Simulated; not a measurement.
# Sr4H8, PBE: a self-consistent calculation at fixed positions

Program: an electronic-structure code (development build), plane waves with its own PAW datasets. The cell matches entry 1010560 of the Crystallography Open Database, at 0.977 times its volume per atom.

## Input

Lengths are in Å, energies in eV and positions fractional. Keys for the starting density, mixing and convergence are left out.

```yaml
crystal:
  lattice:
    - [6.315783, 0.0, 0.0]
    - [0.0, 7.287365, 0.0]
    - [0.0, 0.0, 3.845641]
  atoms:
    - { symbol: Sr, position: [0.01, 0.11, 0.25] }
    - { symbol: Sr, position: [0.99, 0.89, 0.75] }
    - { symbol: Sr, position: [0.51, 0.39, 0.25] }
    - { symbol: Sr, position: [0.49, 0.61, 0.75] }
    - { symbol: H, position: [0.01, 0.43, 0.25] }
    - { symbol: H, position: [0.99, 0.57, 0.75] }
    - { symbol: H, position: [0.51, 0.07, 0.25] }
    - { symbol: H, position: [0.49, 0.93, 0.75] }
    - { symbol: H, position: [0.246, 0.742, 0.25] }
    - { symbol: H, position: [0.754, 0.258, 0.75] }
    - { symbol: H, position: [0.746, 0.758, 0.25] }
    - { symbol: H, position: [0.254, 0.242, 0.75] }
kpoints:
  mp_grid: { grid: [3, 3, 5], shift: [0.0, 0.5, 0.0] }
magnetization:
  spin_polarized: false
scf:
  occupations: { method: fermi_dirac }
  lower_state_search: "off"
hamiltonian:
  pseudopotentials: { kind: paw }
  xc: pbe
basis:
  ecutwfc: 420
```

## Result

- Free energy: -14294.4590 eV per cell, -1191.2049 eV per atom (its zero depends on the PAW datasets)
- Energy extrapolated to zero smearing: -14294.4437 eV per cell
- Valence electrons: 48
- k-points at the start of the run: 12
- Spin: not polarised

Electrons near each atom are the smooth valence density's integral over a sphere (radii in Å: Sr 1.40, H 0.66). The spheres may overlap, only waves up to 11 Å⁻¹ are summed, and the values aren't ionic charges.

| Atom | Electrons |
|---|---|
| Sr 1 | 8.32 |
| Sr 2 | 8.32 |
| Sr 3 | 8.32 |
| Sr 4 | 8.32 |
| H 5 | 0.55 |
| H 6 | 0.55 |
| H 7 | 0.55 |
| H 8 | 0.55 |
| H 9 | 0.58 |
| H 10 | 0.58 |
| H 11 | 0.58 |
| H 12 | 0.58 |

Long-wave Fourier components of the smooth valence density, as its integral over the cell times exp(-iG·r), in electrons:

| h k l | d, Å | Re | Im |
|---|---|---|---|
| 1 1 0 | 4.773 | 17.8 | 0.00 |
| 1 -1 0 | 4.773 | 17.8 | 0.00 |
| 0 2 0 | 3.644 | 3.00 | 0.00 |
| 0 1 1 | 3.401 | -11.4 | 0.00 |
| 0 1 -1 | 3.401 | 11.4 | 0.00 |
| 2 0 0 | 3.158 | 20.0 | 0.00 |
| 1 2 0 | 3.156 | -1.34 | 0.00 |
| 1 -2 0 | 3.156 | 1.34 | 0.00 |
| 1 1 1 | 2.994 | -0.54 | 0.00 |
| 1 1 -1 | 2.994 | 0.54 | 0.00 |
| 1 -1 1 | 2.994 | -0.54 | 0.00 |
| 1 -1 -1 | 2.994 | 0.54 | 0.00 |
| 2 1 0 | 2.897 | -1.52 | 0.00 |
| 2 -1 0 | 2.897 | 1.52 | 0.00 |

This state isn't known to be the ground state.
